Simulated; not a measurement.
# NiO2H2, PBE with spin-orbit coupling: a self-consistent calculation at fixed positions

Program: an electronic-structure code (development build), plane waves with its own PAW datasets. The cell matches entry 1548811 of the Crystallography Open Database, at 1.009 times its volume per atom.

## Input

Lengths are in Å, energies in eV and positions fractional. Keys for the starting density, mixing and convergence are left out.

```yaml
crystal:
  lattice:
    - [3.135928, 0.0, 0.0]
    - [-1.567964, 2.715795, 0.0]
    - [0.0, 0.0, 4.619446]
  atoms:
    - { symbol: Ni, position: [0.0, 0.0, 0.0], spin: 2, spin_axis: [1.0, 0.0, 0.0] }
    - { symbol: O, position: [0.3333, 0.6667, 0.2153] }
    - { symbol: O, position: [0.6667, 0.3333, 0.7847] }
    - { symbol: H, position: [0.3333, 0.6667, 0.4537] }
    - { symbol: H, position: [0.6667, 0.3333, 0.5463] }
kpoints:
  mp_grid: { grid: [7, 7, 4], shift: [0.0, 0.0, 0.5] }
magnetization:
  noncollinear: true
  spin_orbit: true
scf:
  occupations: { method: cold, width: 0.0998 }
hamiltonian:
  pseudopotentials: { kind: paw_fr }
  xc: pbe
basis:
  ecutwfc: 420
```

## Result

- Free energy: -7005.2848 eV per cell, -1401.0570 eV per atom (its zero depends on the PAW datasets)
- Energy extrapolated to zero smearing: -7005.2848 eV per cell
- Valence electrons: 32
- k-points at the start of the run: 98
- Spin: spinor wavefunctions
- Total spin moment of the cell: about (2.0, 0.0, 0.0) μB

Electrons near each atom are the smooth valence density's integral over a sphere (radii in Å: Ni 1.38, O 0.95, H 0.66). The spheres may overlap, only waves up to 11 Å⁻¹ are summed, and the values aren't ionic charges. The spin moments are the program's own, under a smooth weight round each atom that overlaps its neighbours', so an atom can show some of a neighbour's spin and they needn't add up to the total.

| Atom | Electrons | Spin moment (x, y, z), μB |
|---|---|---|
| Ni 1 | 17.72 | 1.58, 0.00, 0.00 |
| O 2 | 5.74 | 0.29, 0.00, 0.00 |
| O 3 | 5.74 | 0.29, 0.00, 0.00 |
| H 4 | 0.77 | 0.11, 0.00, 0.00 |
| H 5 | 0.77 | 0.11, 0.00, 0.00 |

Long-wave Fourier components of the smooth valence density, as its integral over the cell times exp(-iG·r), in electrons:

| h k l | d, Å | Re | Im |
|---|---|---|---|
| 0 0 1 | 4.619 | 16.6 | 0.00 |
| 0 1 0 | 2.716 | 8.24 | 0.00 |
| 1 0 0 | 2.716 | 8.24 | 0.00 |
| 1 -1 0 | 2.716 | 8.24 | 0.00 |
| 0 1 1 | 2.341 | 17.7 | 0.00 |
| 0 1 -1 | 2.341 | 5.01 | 0.00 |
| 1 0 1 | 2.341 | 5.01 | 0.00 |
| 1 0 -1 | 2.341 | 17.7 | 0.00 |
| 1 -1 1 | 2.341 | 17.7 | 0.00 |
| 1 -1 -1 | 2.341 | 5.01 | 0.00 |
| 0 0 2 | 2.310 | 5.65 | 0.00 |
| 0 1 2 | 1.760 | 12.9 | 0.00 |
| 0 1 -2 | 1.760 | 9.90 | 0.00 |
| 1 0 2 | 1.760 | 9.90 | 0.00 |

This state isn't known to be the ground state.
